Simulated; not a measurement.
# Tl3Yb, a composed functional: a self-consistent calculation at fixed positions

Program: an electronic-structure code (development build), plane waves with its own PAW datasets. The cell is a crystal's, with a point defect. It was generated, and needn't be a real material.

## Input

Lengths are in Å, energies in eV and positions fractional. Keys for the starting density, mixing and convergence are left out.

```yaml
crystal:
  lattice:
    - [4.748138, 0.087831, -0.20711]
    - [0.087831, 4.672884, 0.048823]
    - [-0.20711, 0.048823, 4.53155]
  atoms:
    - { symbol: Tl, position: [0.009957, 0.535074, 0.474823] }
    - { symbol: Tl, position: [0.419277, 0.010262, 0.489108] }
    - { symbol: Yb, position: [0.492371, 0.473826, 0.05823] }
    - { symbol: Tl, position: [0.970533, 0.048268, 0.997716] }
kpoints:
  mp_grid: { grid: [2, 2, 3], shift: [0, 0, 0] }
magnetization:
  spin_polarized: false
scf:
  occupations: { method: fermi_dirac }
hamiltonian:
  pseudopotentials: { kind: paw }
  xc: { preset: r2scan0, exx: 0.071 }
basis:
  ecutwfc: 500
```

## Result

The hybrid ran on the mesh above. Its free energy and density were then corrected to a 4×4×4 mesh, by adding the change that an r2SCAN run showed between the two meshes.

- Free energy: -48178.1309 eV per cell, -12044.5327 eV per atom (its zero depends on the PAW datasets)
- Valence electrons: 63
- k-points at the start of the run: 8
- Spin: not polarised

Electrons near each atom are the smooth valence density's integral over a sphere (radii in Å: Tl 1.40, Yb 1.40). The spheres may overlap, only waves up to 11 Å⁻¹ are summed, and the values aren't ionic charges.

| Atom | Electrons |
|---|---|
| Tl 1 | 11.42 |
| Tl 2 | 11.43 |
| Yb 3 | 22.12 |
| Tl 4 | 11.40 |

Long-wave Fourier components of the smooth valence density, as its integral over the cell times exp(-iG·r), in electrons:

| h k l | d, Å | Re | Im |
|---|---|---|---|
| 1 0 0 | 4.731 | -9.19 | -4.51 |
| 0 1 0 | 4.670 | -10.2 | -4.72 |
| 0 0 1 | 4.517 | 9.00 | -9.14 |
| 1 0 -1 | 3.424 | -8.92 | -0.71 |
| 1 1 0 | 3.390 | 10.4 | 1.65 |
| 0 1 1 | 3.286 | -9.65 | 0.80 |
| 1 -1 0 | 3.261 | 9.93 | -3.75 |
| 0 1 -1 | 3.209 | -8.07 | -12.8 |
| 1 0 1 | 3.130 | -9.97 | 9.97 |
| 1 1 -1 | 2.775 | 31.0 | 7.32 |
| 1 -1 -1 | 2.748 | 32.3 | 9.71 |
| 1 1 1 | 2.652 | 32.0 | -0.74 |
| 1 -1 1 | 2.551 | 27.9 | 1.01 |
| 2 0 0 | 2.365 | 26.3 | 6.90 |

This state isn't known to be the ground state.
